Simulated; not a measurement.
# Co2B2Sr, HSE06: a self-consistent calculation at fixed positions

Program: an electronic-structure code (development build), plane waves with its own PAW datasets. The cell is a known structure type with other elements put in, then strained and with its atoms displaced. It was generated, and needn't be a real material.

## Input

Lengths are in Å, energies in eV and positions fractional. Keys for the starting density, mixing and convergence are left out.

```yaml
crystal:
  lattice:
    - [0.02415, 3.659255, -0.015444]
    - [3.62137, 0.02415, 0.007933]
    - [1.812194, 1.862272, -4.811597]
  atoms:
    - { symbol: Co, position: [0.742283, 0.179619, 0.479326], spin: 3.0 }
    - { symbol: Co, position: [0.313985, 0.777494, 0.467064], spin: 3.0 }
    - { symbol: B, position: [0.34994, 0.394759, 0.236176], spin: 0.0 }
    - { symbol: B, position: [0.691847, 0.642918, 0.731326], spin: 0.0 }
    - { symbol: Sr, position: [0.073579, 0.043843, 0.011991], spin: 0.0 }
kpoints:
  mp_grid: { grid: [5, 5, 4], shift: [0, 0, 0] }
magnetization:
  spin_polarized: true
scf:
  occupations: { method: fermi_dirac, width: 0.0224 }
hamiltonian:
  pseudopotentials: { kind: paw }
  xc: hse06
basis:
  ecutwfc: 420
```

## Result

- Free energy: -14104.4554 eV per cell, -2820.8911 eV per atom (its zero depends on the PAW datasets)
- Energy extrapolated to zero smearing: -14104.4550 eV per cell
- Valence electrons: 50
- k-points at the start of the run: 51
- Spin: collinear
- Total spin moment of the cell: about 2.2 μB

Electrons near each atom are the smooth valence density's integral over a sphere (radii in Å: Co 1.39, B 1.15, Sr 1.40). The spheres may overlap, only waves up to 11 Å⁻¹ are summed, and the values aren't ionic charges. The spin moments are the program's own, from other spheres that don't overlap.

| Atom | Electrons | Spin moment, μB |
|---|---|---|
| Co 1 | 17.19 | 1.54 |
| Co 2 | 17.11 | 1.57 |
| B 3 | 2.77 | -0.21 |
| B 4 | 2.72 | -0.18 |
| Sr 5 | 8.36 | -0.04 |

Long-wave Fourier components of the smooth valence density, as its integral over the cell times exp(-iG·r), in electrons:

| h k l | d, Å | Re | Im |
|---|---|---|---|
| 0 0 1 | 4.808 | -22.4 | -5.59 |
| 1 0 1 | 3.429 | 6.77 | -2.74 |
| 1 0 0 | 3.410 | -2.62 | -1.17 |
| 0 1 0 | 3.394 | 10.9 | -0.12 |
| 0 1 1 | 3.384 | -4.05 | -3.90 |
| 1 1 1 | 2.591 | -15.6 | -5.59 |
| 1 -1 0 | 2.557 | -16.3 | 6.40 |
| 1 0 2 | 2.421 | 0.44 | -2.41 |
| 0 1 -1 | 2.405 | -3.01 | -0.75 |
| 0 0 2 | 2.404 | 22.2 | 6.41 |
| 1 0 -1 | 2.401 | 9.99 | -3.56 |
| 0 1 2 | 2.395 | 8.79 | 1.04 |
| 1 1 2 | 2.284 | 20.6 | 3.19 |
| 1 1 0 | 2.278 | 20.1 | -2.73 |

This state isn't known to be the ground state.
